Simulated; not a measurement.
# In2ZnTe4, a composed functional: a self-consistent calculation at fixed positions

Program: an electronic-structure code (development build), plane waves with its own PAW datasets. The cell is strained, with displaced atoms. It was generated, and needn't be a real material.

## Input

Lengths are in Å, energies in eV and positions fractional. Keys for the starting density, mixing and convergence are left out.

```yaml
crystal:
  lattice:
    - [-0.011914, 6.087992, 0.002656]
    - [5.819135, -0.011914, -0.102712]
    - [3.006289, 3.035384, -5.920267]
  atoms:
    - { symbol: In, position: [0.513916, 0.502445, 0.002402] }
    - { symbol: In, position: [0.737136, 0.262416, 0.512142] }
    - { symbol: Zn, position: [0.011053, 0.00047, 0.993291] }
    - { symbol: Te, position: [0.375116, 0.380361, 0.742492] }
    - { symbol: Te, position: [0.660129, 0.10125, 0.230744] }
    - { symbol: Te, position: [0.875799, 0.865407, 0.756471] }
    - { symbol: Te, position: [0.092738, 0.620808, 0.264492] }
kpoints:
  mp_grid: { grid: [4, 4, 3], shift: [0.5, 0.5, 0.0] }
magnetization:
  spin_polarized: false
scf:
  occupations: { method: fermi_dirac, width: 0.0576 }
  lower_state_search: "off"
hamiltonian:
  pseudopotentials: { kind: paw }
  xc: { exchange: r2scan, correlation: pbesol }
basis:
  ecutwfc: 500
```

## Result

- Free energy: -42590.5932 eV per cell, -6084.3705 eV per atom (its zero depends on the PAW datasets)
- Energy extrapolated to zero smearing: -42590.5932 eV per cell
- Valence electrons: 102
- k-points at the start of the run: 24
- Spin: not polarised

Electrons near each atom are the smooth valence density's integral over a sphere (radii in Å: In 1.40, Zn 1.40, Te 1.40). The spheres may overlap, only waves up to 11 Å⁻¹ are summed, and the values aren't ionic charges.

| Atom | Electrons |
|---|---|
| In 1 | 11.69 |
| In 2 | 11.86 |
| Zn 3 | 11.63 |
| Te 4 | 14.39 |
| Te 5 | 14.33 |
| Te 6 | 14.41 |
| Te 7 | 14.41 |

Long-wave Fourier components of the smooth valence density, as its integral over the cell times exp(-iG·r), in electrons:

| h k l | d, Å | Re | Im |
|---|---|---|---|
| 0 0 1 | 5.867 | 11.0 | 1.20 |
| 1 0 0 | 5.406 | 3.10 | 14.6 |
| 1 0 1 | 5.402 | 2.87 | -10.8 |
| 0 1 1 | 5.286 | 4.91 | 8.17 |
| 0 1 0 | 5.140 | -0.65 | -8.08 |
| 1 -1 0 | 4.214 | 10.6 | -0.99 |
| 1 1 1 | 4.197 | 9.42 | 1.17 |
| 1 -1 -1 | 3.466 | 23.1 | -40.3 |
| 1 1 2 | 3.454 | 28.4 | -44.3 |
| 1 -1 1 | 3.381 | 27.5 | 40.9 |
| 1 1 0 | 3.374 | 23.6 | 39.7 |
| 0 1 2 | 3.300 | -5.18 | -10.5 |
| 1 0 -1 | 3.292 | -1.77 | -3.06 |
| 1 0 2 | 3.290 | 0.10 | 10.4 |

This state isn't known to be the ground state.
